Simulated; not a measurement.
# GeCu2Se4Cd, r2SCAN: a self-consistent calculation at fixed positions

Program: an electronic-structure code (development build), plane waves with its own PAW datasets. The cell is strained, with displaced atoms. It was generated, and needn't be a real material.

## Input

Lengths are in Å, energies in eV and positions fractional. Keys for the starting density, mixing and convergence are left out.

```yaml
crystal:
  lattice:
    - [0.00619, 5.79558, 0.006091]
    - [5.815904, 0.00619, 0.012686]
    - [2.89885, 2.895029, -5.585301]
  atoms:
    - { symbol: Ge, position: [0.460425, 0.541512, 0.003201] }
    - { symbol: Cu, position: [0.274905, 0.762552, 0.510309] }
    - { symbol: Cu, position: [0.755293, 0.2234, 0.523124] }
    - { symbol: Se, position: [0.398972, 0.408, 0.706493] }
    - { symbol: Se, position: [0.609193, 0.143735, 0.270818] }
    - { symbol: Se, position: [0.858914, 0.872609, 0.722167] }
    - { symbol: Se, position: [0.121062, 0.560845, 0.296369] }
    - { symbol: Cd, position: [0.999915, 0.983859, 0.993542] }
kpoints:
  mp_grid: { grid: [4, 4, 3], shift: [0.5, 0.0, 0.0] }
magnetization:
  spin_polarized: false
scf:
  occupations: { method: fermi_dirac }
  lower_state_search: "off"
hamiltonian:
  pseudopotentials: { kind: paw }
  xc: r2scan
basis:
  ecutwfc: 500
```

## Result

- Free energy: -47748.3838 eV per cell, -5968.5480 eV per atom (its zero depends on the PAW datasets)
- Energy extrapolated to zero smearing: -47748.3792 eV per cell
- Valence electrons: 136
- k-points at the start of the run: 24
- Spin: not polarised

Electrons near each atom are the smooth valence density's integral over a sphere (radii in Å: Ge 1.40, Cu 1.40, Se 1.40, Cd 1.40). The spheres may overlap, only waves up to 11 Å⁻¹ are summed, and the values aren't ionic charges.

| Atom | Electrons |
|---|---|
| Ge 1 | 12.96 |
| Cu 2 | 18.64 |
| Cu 3 | 18.85 |
| Se 4 | 15.11 |
| Se 5 | 15.06 |
| Se 6 | 15.27 |
| Se 7 | 15.25 |
| Cd 8 | 18.64 |

Long-wave Fourier components of the smooth valence density, as its integral over the cell times exp(-iG·r), in electrons:

| h k l | d, Å | Re | Im |
|---|---|---|---|
| 0 0 1 | 5.595 | -17.1 | 4.06 |
| 0 1 0 | 5.170 | 3.50 | 1.59 |
| 0 1 1 | 5.151 | -1.68 | 8.19 |
| 1 0 0 | 5.151 | 0.33 | -0.94 |
| 1 0 1 | 5.142 | 3.14 | -1.26 |
| 1 1 1 | 4.110 | -4.87 | 4.16 |
| 1 -1 0 | 4.101 | -5.74 | 12.1 |
| 1 1 0 | 3.319 | 52.3 | 44.3 |
| 1 -1 1 | 3.310 | 51.9 | 39.2 |
| 1 -1 -1 | 3.305 | 52.6 | -43.2 |
| 1 1 2 | 3.305 | 55.6 | -49.9 |
| 0 1 -1 | 3.146 | 9.49 | 0.89 |
| 1 0 -1 | 3.139 | 10.1 | -0.66 |
| 1 0 2 | 3.133 | 9.27 | 0.54 |

This state isn't known to be the ground state.
